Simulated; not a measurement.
# OAu, r2SCAN: a self-consistent calculation at fixed positions

Program: an electronic-structure code (development build), plane waves with its own PAW datasets. The system is an isolated atom, molecule or cluster in a periodic box.

## Input

Lengths are in Å, energies in eV and positions fractional. Keys for the starting density, mixing and convergence are left out.

```yaml
crystal:
  lattice:
    - [10.093086, 0.0, 0.0]
    - [0.0, 12.362913, 0.0]
    - [0.0, 0.0, 8.666846]
  atoms:
    - { symbol: O, position: [0.27383, 0.762327, 0.758316] }
    - { symbol: Au, position: [0.111471, 0.682449, 0.755543] }
kpoints:
  mp_grid: { grid: [1, 1, 1], shift: [0.0, 0.0, 0.0] }
magnetization:
  spin_polarized: false
scf:
  occupations: { method: fermi_dirac }
  lower_state_search: "off"
hamiltonian:
  pseudopotentials: { kind: paw }
  xc: r2scan
basis:
  ecutwfc: 500
```

## Result

- Free energy: -13725.2346 eV per cell, -6862.6173 eV per atom (its zero depends on the PAW datasets)
- Energy extrapolated to zero smearing: -13725.1220 eV per cell
- Valence electrons: 25
- k-points at the start of the run: 1
- Spin: not polarised

Electrons near each atom are the smooth valence density's integral over a sphere (radii in Å: O 0.95, Au 1.40). The spheres may overlap, only waves up to 11 Å⁻¹ are summed, and the values aren't ionic charges.

| Atom | Electrons |
|---|---|
| O 1 | 5.37 |
| Au 2 | 17.74 |

Long-wave Fourier components of the smooth valence density, as its integral over the cell times exp(-iG·r), in electrons:

| h k l | d, Å | Re | Im |
|---|---|---|---|
| 0 1 0 | 12.363 | -6.95 | 22.7 |
| 1 0 0 | 10.093 | 12.7 | -17.6 |
| 0 0 1 | 8.667 | 0.93 | 23.5 |
| 1 1 0 | 7.818 | 10.6 | 15.4 |
| 1 -1 0 | 7.818 | -21.5 | -7.00 |
| 0 1 1 | 7.097 | -21.6 | -5.67 |
| 0 1 -1 | 7.097 | 21.1 | 7.37 |
| 1 0 1 | 6.575 | 17.0 | 11.3 |
| 1 0 -1 | 6.575 | -16.2 | -12.6 |
| 0 2 0 | 6.181 | -16.7 | -11.5 |
| 1 1 1 | 5.805 | -14.0 | 10.5 |
| 1 1 -1 | 5.805 | 14.9 | -9.58 |
| 1 -1 1 | 5.805 | 5.76 | -20.5 |
| 1 -1 -1 | 5.805 | -7.38 | 20.1 |

This state isn't known to be the ground state.
